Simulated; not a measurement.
# Na2Cr2S4Si2Ca2, a composed functional: a self-consistent calculation at fixed positions

Program: an electronic-structure code (development build), plane waves with its own PAW datasets. The cell is a stack of two films. It was generated, and needn't be a real material.

## Input

Lengths are in Å, energies in eV and positions fractional. Keys for the starting density, mixing and convergence are left out.

```yaml
crystal:
  lattice:
    - [5.608355, 0.016713, -0.017762]
    - [-0.4667, -3.593823, -0.011736]
    - [-0.038972, 0.044919, 12.31069]
  atoms:
    - { symbol: Na, position: [0.402731, 0.220984, 0.154516] }
    - { symbol: Na, position: [0.365912, 0.757922, 0.444433] }
    - { symbol: Cr, position: [0.023435, 0.533916, 0.037739] }
    - { symbol: Cr, position: [0.902836, 0.001524, 0.306188] }
    - { symbol: S, position: [0.712786, 0.984324, 0.129436] }
    - { symbol: S, position: [0.664062, 0.503857, 0.362834] }
    - { symbol: S, position: [0.064621, 0.569369, 0.214316] }
    - { symbol: S, position: [0.960439, 0.046981, 0.485737] }
    - { symbol: Si, position: [0.674111, 0.561917, 0.83893] }
    - { symbol: Si, position: [0.575356, 0.105705, 0.734649] }
    - { symbol: Ca, position: [0.149116, 0.538921, 0.667651] }
    - { symbol: Ca, position: [0.132476, 0.132982, 0.862531] }
kpoints:
  mp_grid: { grid: [3, 5, 2], shift: [0.0, 0.5, 0.0] }
magnetization:
  spin_polarized: false
scf:
  occupations: { method: fermi_dirac }
  lower_state_search: "off"
hamiltonian:
  pseudopotentials: { kind: paw }
  xc: { exchange: { b88: 0.19, pbe: 0.81 }, correlation: vwn5 }
basis:
  ecutwfc: 420
```

## Result

- Free energy: -18463.0508 eV per cell, -1538.5876 eV per atom (its zero depends on the PAW datasets)
- Energy extrapolated to zero smearing: -18462.8362 eV per cell
- Valence electrons: 98
- k-points at the start of the run: 16
- Spin: not polarised

Electrons near each atom are the smooth valence density's integral over a sphere (radii in Å: Na 1.40, Cr 1.40, S 1.32, Si 1.40, Ca 1.40). The spheres may overlap, only waves up to 11 Å⁻¹ are summed, and the values aren't ionic charges.

| Atom | Electrons |
|---|---|
| Na 1 | 8.79 |
| Na 2 | 8.50 |
| Cr 3 | 13.21 |
| Cr 4 | 13.83 |
| S 5 | 5.40 |
| S 6 | 5.49 |
| S 7 | 5.63 |
| S 8 | 5.38 |
| Si 9 | 3.45 |
| Si 10 | 3.52 |
| Ca 11 | 8.50 |
| Ca 12 | 8.67 |

Long-wave Fourier components of the smooth valence density, as its integral over the cell times exp(-iG·r), in electrons:

| h k l | d, Å | Re | Im |
|---|---|---|---|
| 0 0 1 | 12.310 | 4.12 | -18.4 |
| 0 0 2 | 6.155 | -5.44 | 1.99 |
| 1 0 0 | 5.559 | 22.1 | -5.86 |
| 1 0 -1 | 5.080 | -4.10 | 0.39 |
| 1 0 1 | 5.053 | 18.8 | -3.79 |
| 1 0 -2 | 4.141 | 8.63 | -7.44 |
| 1 0 2 | 4.111 | -4.96 | -3.35 |
| 0 0 3 | 4.103 | 0.64 | -10.9 |
| 0 1 0 | 3.592 | -0.05 | -0.61 |
| 0 1 -1 | 3.455 | -8.78 | -2.60 |
| 0 1 1 | 3.442 | -5.94 | -17.9 |
| 1 0 -3 | 3.313 | 19.0 | -0.84 |
| 1 0 3 | 3.290 | 15.3 | 17.1 |
| 1 -1 0 | 3.217 | -2.38 | 7.50 |

This state isn't known to be the ground state.
